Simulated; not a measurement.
# Li3In2, PBE: a self-consistent calculation at fixed positions

Program: an electronic-structure code (development build), plane waves with its own PAW datasets. The cell matches entry 7221246 of the Crystallography Open Database, at 1.044 times its volume per atom.

## Input

Lengths are in Å, energies in eV and positions fractional. Keys for the starting density, mixing and convergence are left out.

```yaml
crystal:
  lattice:
    - [4.816549, 0.0, 0.0]
    - [-2.408275, 4.171256, 0.0]
    - [-2.408275, 1.390419, 4.984266]
  atoms:
    - { symbol: Li, position: [0.0, 0.0, 0.0] }
    - { symbol: Li, position: [0.399, 0.601, 0.197] }
    - { symbol: Li, position: [0.601, 0.399, 0.803] }
    - { symbol: In, position: [0.7946, 0.2054, 0.3838] }
    - { symbol: In, position: [0.2054, 0.7946, 0.6162] }
kpoints:
  mp_grid: { grid: [5, 5, 4], shift: [0.0, 0.0, 0.0] }
magnetization:
  spin_polarized: false
scf:
  occupations: { method: cold, width: 0.0334 }
  lower_state_search: "off"
hamiltonian:
  pseudopotentials: { kind: paw }
  xc: pbe
basis:
  ecutwfc: 420
```

## Result

- Free energy: -11811.2456 eV per cell, -2362.2491 eV per atom (its zero depends on the PAW datasets)
- Energy extrapolated to zero smearing: -11811.2457 eV per cell
- Valence electrons: 35
- k-points at the start of the run: 33
- Spin: not polarised

Electrons near each atom are the smooth valence density's integral over a sphere (radii in Å: Li 1.40, In 1.40). The spheres may overlap, only waves up to 11 Å⁻¹ are summed, and the values aren't ionic charges.

| Atom | Electrons |
|---|---|
| Li 1 | 2.52 |
| Li 2 | 2.61 |
| Li 3 | 2.61 |
| In 4 | 11.46 |
| In 5 | 11.46 |

Long-wave Fourier components of the smooth valence density, as its integral over the cell times exp(-iG·r), in electrons:

| h k l | d, Å | Re | Im |
|---|---|---|---|
| 0 0 1 | 4.984 | -11.6 | 0.00 |
| 0 1 0 | 4.018 | 3.85 | 0.00 |
| 1 0 0 | 4.018 | 3.85 | 0.00 |
| 1 -1 -1 | 4.018 | 3.85 | 0.00 |
| 0 1 1 | 3.643 | -11.7 | 0.00 |
| 1 -1 0 | 3.643 | -11.7 | 0.00 |
| 1 0 -1 | 3.643 | -11.7 | 0.00 |
| 0 1 -1 | 2.784 | 4.96 | 0.00 |
| 1 -1 -2 | 2.784 | 4.96 | 0.00 |
| 1 0 1 | 2.784 | 4.96 | 0.00 |
| 0 0 2 | 2.492 | 0.38 | 0.00 |
| 1 -1 1 | 2.430 | 16.8 | 0.00 |
| 0 1 2 | 2.430 | 16.8 | 0.00 |
| 1 0 -2 | 2.430 | 16.8 | 0.00 |

This state isn't known to be the ground state.
